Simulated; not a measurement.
# Al4C3, PBEsol: a self-consistent calculation at fixed positions

Program: an electronic-structure code (development build), plane waves with its own PAW datasets. The cell is strained, with displaced atoms. It was generated, and needn't be a real material.

## Input

Lengths are in Å, energies in eV and positions fractional. Keys for the starting density, mixing and convergence are left out.

```yaml
crystal:
  lattice:
    - [0.012768, -1.767543, 2.930851]
    - [0.658223, -1.59174, -2.903785]
    - [8.789726, 0.001129, 0.03864]
  atoms:
    - { symbol: Al, position: [0.28573, 0.574931, 0.11981] }
    - { symbol: C, position: [0.275182, 0.491139, 0.350141] }
    - { symbol: Al, position: [0.848679, 0.7162, 0.38589] }
    - { symbol: Al, position: [0.705697, 0.355923, 0.901588] }
    - { symbol: C, position: [0.804455, 0.588297, 0.65103] }
    - { symbol: C, position: [0.915022, 0.980329, 0.992701] }
    - { symbol: Al, position: [0.121279, 0.316239, 0.603332] }
kpoints:
  mp_grid: { grid: [6, 6, 2], shift: [0.0, 0.5, 0.0] }
magnetization:
  spin_polarized: false
scf:
  occupations: { method: fermi_dirac }
  lower_state_search: "off"
hamiltonian:
  pseudopotentials: { kind: paw }
  xc: pbesol
basis:
  ecutwfc: 420
```

## Result

- Free energy: -2836.8738 eV per cell, -405.2677 eV per atom (its zero depends on the PAW datasets)
- Energy extrapolated to zero smearing: -2836.8653 eV per cell
- Valence electrons: 24
- k-points at the start of the run: 36
- Spin: not polarised

Electrons near each atom are the smooth valence density's integral over a sphere (radii in Å: Al 1.40, C 1.06). The spheres may overlap, only waves up to 11 Å⁻¹ are summed, and the values aren't ionic charges.

| Atom | Electrons |
|---|---|
| Al 1 | 2.50 |
| C 2 | 4.05 |
| Al 3 | 2.98 |
| Al 4 | 2.70 |
| C 5 | 3.93 |
| C 6 | 3.89 |
| Al 7 | 2.93 |

Long-wave Fourier components of the smooth valence density, as its integral over the cell times exp(-iG·r), in electrons:

| h k l | d, Å | Re | Im |
|---|---|---|---|
| 0 0 1 | 8.567 | -0.80 | -0.15 |
| 0 0 2 | 4.283 | 2.06 | 0.24 |
| 1 0 0 | 2.958 | 2.90 | 1.22 |
| 0 1 1 | 2.920 | 4.53 | -0.04 |
| 1 -1 0 | 2.918 | 3.28 | 1.22 |
| 1 0 1 | 2.905 | -2.76 | 2.54 |
| 0 1 0 | 2.864 | -2.89 | 1.33 |
| 1 -1 -1 | 2.861 | -2.76 | 1.04 |
| 0 0 3 | 2.856 | 7.03 | 0.42 |
| 1 0 -1 | 2.699 | 4.87 | 0.21 |
| 0 1 2 | 2.673 | 4.28 | -0.21 |
| 1 -1 1 | 2.673 | 4.51 | 0.82 |
| 1 0 2 | 2.582 | 4.73 | 0.29 |
| 0 1 -1 | 2.550 | 4.70 | -0.78 |

This state isn't known to be the ground state.
